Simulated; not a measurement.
# O2, PBE: a self-consistent calculation at fixed positions

Program: an electronic-structure code (development build), plane waves with its own PAW datasets. The system is an isolated atom, molecule or cluster in a periodic box.

## Input

Lengths are in Å, energies in eV and positions fractional. Keys for the starting density, mixing and convergence are left out.

```yaml
crystal:
  lattice:
    - [7.80888, 0.0, 0.0]
    - [0.0, 6.171588, 0.0]
    - [0.0, 0.0, 9.704222]
  atoms:
    - { symbol: O, position: [0.234507, 0.76435, 0.315532] }
    - { symbol: O, position: [0.327362, 0.644108, 0.360633] }
kpoints:
  mp_grid: { grid: [1, 1, 1], shift: [0.0, 0.0, 0.0] }
magnetization:
  spin_polarized: false
scf:
  occupations: { method: fermi_dirac }
  lower_state_search: "off"
hamiltonian:
  pseudopotentials: { kind: paw }
  xc: pbe
basis:
  ecutwfc: 420
```

## Result

- Free energy: -1128.7113 eV per cell, -564.3556 eV per atom (its zero depends on the PAW datasets)
- Energy extrapolated to zero smearing: -1128.5726 eV per cell
- Valence electrons: 12
- k-points at the start of the run: 1
- Spin: not polarised

Electrons near each atom are the smooth valence density's integral over a sphere (radii in Å: O 0.95). The spheres may overlap, only waves up to 11 Å⁻¹ are summed, and the values aren't ionic charges.

| Atom | Electrons |
|---|---|
| O 1 | 6.20 |
| O 2 | 6.20 |

Long-wave Fourier components of the smooth valence density, as its integral over the cell times exp(-iG·r), in electrons:

| h k l | d, Å | Re | Im |
|---|---|---|---|
| 0 0 1 | 9.704 | -6.02 | -9.75 |
| 1 0 0 | 7.809 | -2.10 | -10.7 |
| 0 1 0 | 6.172 | -2.89 | 9.76 |
| 1 0 1 | 6.084 | -7.26 | 6.74 |
| 1 0 -1 | 6.084 | 10.1 | 3.81 |
| 0 1 1 | 5.208 | 9.95 | -2.71 |
| 0 1 -1 | 5.208 | -6.11 | -6.82 |
| 0 0 2 | 4.852 | -4.48 | 8.94 |
| 1 1 0 | 4.842 | 10.3 | 0.97 |
| 1 -1 0 | 4.842 | -7.15 | 3.74 |
| 1 1 1 | 4.333 | -4.47 | -9.02 |
| 1 1 -1 | 4.333 | -5.91 | 7.83 |
| 1 -1 1 | 4.333 | 5.84 | 3.46 |
| 1 -1 -1 | 4.333 | 0.62 | -8.63 |

This state isn't known to be the ground state.
